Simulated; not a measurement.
# Bi2O4HoBr, PBE +U: a self-consistent calculation at fixed positions

Program: an electronic-structure code (development build), plane waves with its own PAW datasets. The cell is strained, with displaced atoms. It was generated, and needn't be a real material.

## Input

Lengths are in Å, energies in eV and positions fractional. Keys for the starting density, mixing and convergence are left out.

```yaml
crystal:
  lattice:
    - [3.908139, 0.016238, 0.002137]
    - [0.016238, 4.003492, 0.048715]
    - [0.005054, 0.115214, 9.397989]
  atoms:
    - { symbol: Bi, position: [0.498972, 0.489267, 0.722864] }
    - { symbol: Bi, position: [0.490119, 0.504069, 0.267255] }
    - { symbol: O, position: [0.499881, 0.006976, 0.848227] }
    - { symbol: O, position: [0.998228, 0.509636, 0.847168] }
    - { symbol: O, position: [0.520191, 0.994484, 0.156856] }
    - { symbol: O, position: [0.000487, 0.494775, 0.157665] }
    - { symbol: Ho, position: [0.007647, 0.00632, 0.002551], spin: 4.0 }
    - { symbol: Br, position: [0.006911, 0.003083, 0.501764] }
kpoints:
  mp_grid: { grid: [5, 5, 2], shift: [0.0, 0.5, 0.0] }
magnetization:
  spin_polarized: true
scf:
  occupations: { method: gaussian, width: 0.0279 }
hamiltonian:
  pseudopotentials: { kind: paw }
  xc: pbe
  hubbard:
    projectors: atomic
    sites:
      - { species: Ho, l: f, u_eff: 6.52 }
      - { species: O, l: p, u_eff: 2.21 }
    double_counting: amf
basis:
  ecutwfc: 420
```

## Result

- Free energy: -41177.1429 eV per cell, -5147.1429 eV per atom (its zero depends on the PAW datasets)
- Energy extrapolated to zero smearing: -41177.1429 eV per cell
- Valence electrons: 82
- k-points at the start of the run: 26
- Spin: collinear, with every site's spin moment under 0.01 μB

Electrons near each atom are the smooth valence density's integral over a sphere (radii in Å: Bi 1.40, O 0.95, Ho 1.40, Br 1.40). The spheres may overlap, only waves up to 11 Å⁻¹ are summed, and the values aren't ionic charges.

| Atom | Electrons |
|---|---|
| Bi 1 | 12.64 |
| Bi 2 | 12.74 |
| O 3 | 5.64 |
| O 4 | 5.64 |
| O 5 | 5.67 |
| O 6 | 5.69 |
| Ho 7 | 18.66 |
| Br 8 | 6.05 |

Long-wave Fourier components of the smooth valence density, as its integral over the cell times exp(-iG·r), in electrons:

| h k l | d, Å | Re | Im |
|---|---|---|---|
| 0 0 1 | 9.396 | 22.7 | -0.55 |
| 0 0 2 | 4.698 | -7.30 | -1.67 |
| 0 1 0 | 4.003 | 0.25 | -1.03 |
| 1 0 0 | 3.908 | 0.28 | -0.91 |
| 0 1 1 | 3.715 | 14.8 | -0.49 |
| 0 1 -1 | 3.650 | 13.2 | -0.29 |
| 1 0 1 | 3.610 | 13.7 | -0.27 |
| 1 0 -1 | 3.607 | 13.8 | 0.05 |
| 0 0 3 | 3.132 | -0.82 | 0.93 |
| 0 1 2 | 3.084 | 31.9 | 0.11 |
| 0 1 -2 | 3.011 | 31.7 | -0.75 |
| 1 0 2 | 3.006 | 31.7 | -0.10 |
| 1 0 -2 | 3.003 | 30.6 | -0.88 |
| 1 1 0 | 2.808 | 12.5 | 0.20 |

This state isn't known to be the ground state. An open f shell has many self-consistent states, and a run often ends in a higher one.
